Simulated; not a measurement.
# Tl4S6Zr2, r2SCAN: a self-consistent calculation at fixed positions

Program: an electronic-structure code (development build), plane waves with its own PAW datasets. The cell is a crystal's, with a point defect. It was generated, and needn't be a real material.

## Input

Lengths are in Å, energies in eV and positions fractional. Keys for the starting density, mixing and convergence are left out.

```yaml
crystal:
  lattice:
    - [7.735989, 0.020832, -0.061249]
    - [0.009908, 3.941886, 0.145063]
    - [-1.385415, 0.389016, 10.412099]
  atoms:
    - { symbol: Tl, position: [0.064085, 0.224219, 0.65406] }
    - { symbol: Tl, position: [0.934966, 0.730826, 0.320652] }
    - { symbol: Tl, position: [0.747183, 0.265671, 0.006426] }
    - { symbol: S, position: [0.240294, 0.74179, 0.997884] }
    - { symbol: Zr, position: [0.40571, 0.24374, 0.328596] }
    - { symbol: Zr, position: [0.583017, 0.761258, 0.660283] }
    - { symbol: S, position: [0.137476, 0.292146, 0.19923] }
    - { symbol: S, position: [0.881606, 0.741872, 0.81891] }
    - { symbol: S, position: [0.460655, 0.21999, 0.782366] }
    - { symbol: S, position: [0.547743, 0.750257, 0.201153] }
    - { symbol: Tl, position: [0.700997, 0.255932, 0.51596] }
    - { symbol: S, position: [0.31201, 0.764012, 0.478174] }
kpoints:
  mp_grid: { grid: [3, 5, 2], shift: [0.5, 0.5, 0.0] }
magnetization:
  spin_polarized: false
scf:
  occupations: { method: cold, width: 0.0777 }
  lower_state_search: "off"
hamiltonian:
  pseudopotentials: { kind: paw }
  xc: r2scan
basis:
  ecutwfc: 500
```

## Result

- Free energy: -59664.2206 eV per cell, -4972.0184 eV per atom (its zero depends on the PAW datasets)
- Energy extrapolated to zero smearing: -59664.2191 eV per cell
- Valence electrons: 112
- k-points at the start of the run: 16
- Spin: not polarised

Electrons near each atom are the smooth valence density's integral over a sphere (radii in Å: Tl 1.40, S 1.32, Zr 1.40). The spheres may overlap, only waves up to 11 Å⁻¹ are summed, and the values aren't ionic charges.

| Atom | Electrons |
|---|---|
| Tl 1 | 11.17 |
| Tl 2 | 11.20 |
| Tl 3 | 11.15 |
| S 4 | 4.84 |
| Zr 5 | 10.01 |
| Zr 6 | 10.01 |
| S 7 | 5.30 |
| S 8 | 5.20 |
| S 9 | 5.26 |
| S 10 | 5.22 |
| Tl 11 | 11.53 |
| S 12 | 5.39 |

Long-wave Fourier components of the smooth valence density, as the integral over the cell of the density times exp(-iG·r), in electrons:

| h k l | d, Å | Re | Im |
|---|---|---|---|
| 0 0 1 | 10.379 | -16.2 | -1.36 |
| 1 0 0 | 7.660 | -4.76 | 11.6 |
| 1 0 -1 | 6.623 | 10.9 | 1.83 |
| 1 0 1 | 5.787 | -2.87 | 0.16 |
| 0 0 2 | 5.190 | -4.35 | -3.71 |
| 1 0 -2 | 4.607 | -5.30 | 9.81 |
| 1 0 2 | 4.041 | -1.19 | 11.1 |
| 0 1 0 | 3.934 | -0.26 | -9.76 |
| 2 0 0 | 3.830 | 2.36 | -2.90 |
| 0 1 1 | 3.773 | 1.25 | 4.85 |
| 2 0 -1 | 3.769 | -22.6 | 1.41 |
| 0 1 -1 | 3.591 | -5.09 | -2.12 |
| 1 1 0 | 3.521 | 0.21 | 0.04 |
| 1 -1 0 | 3.478 | -3.46 | -3.13 |

This state isn't known to be the ground state.
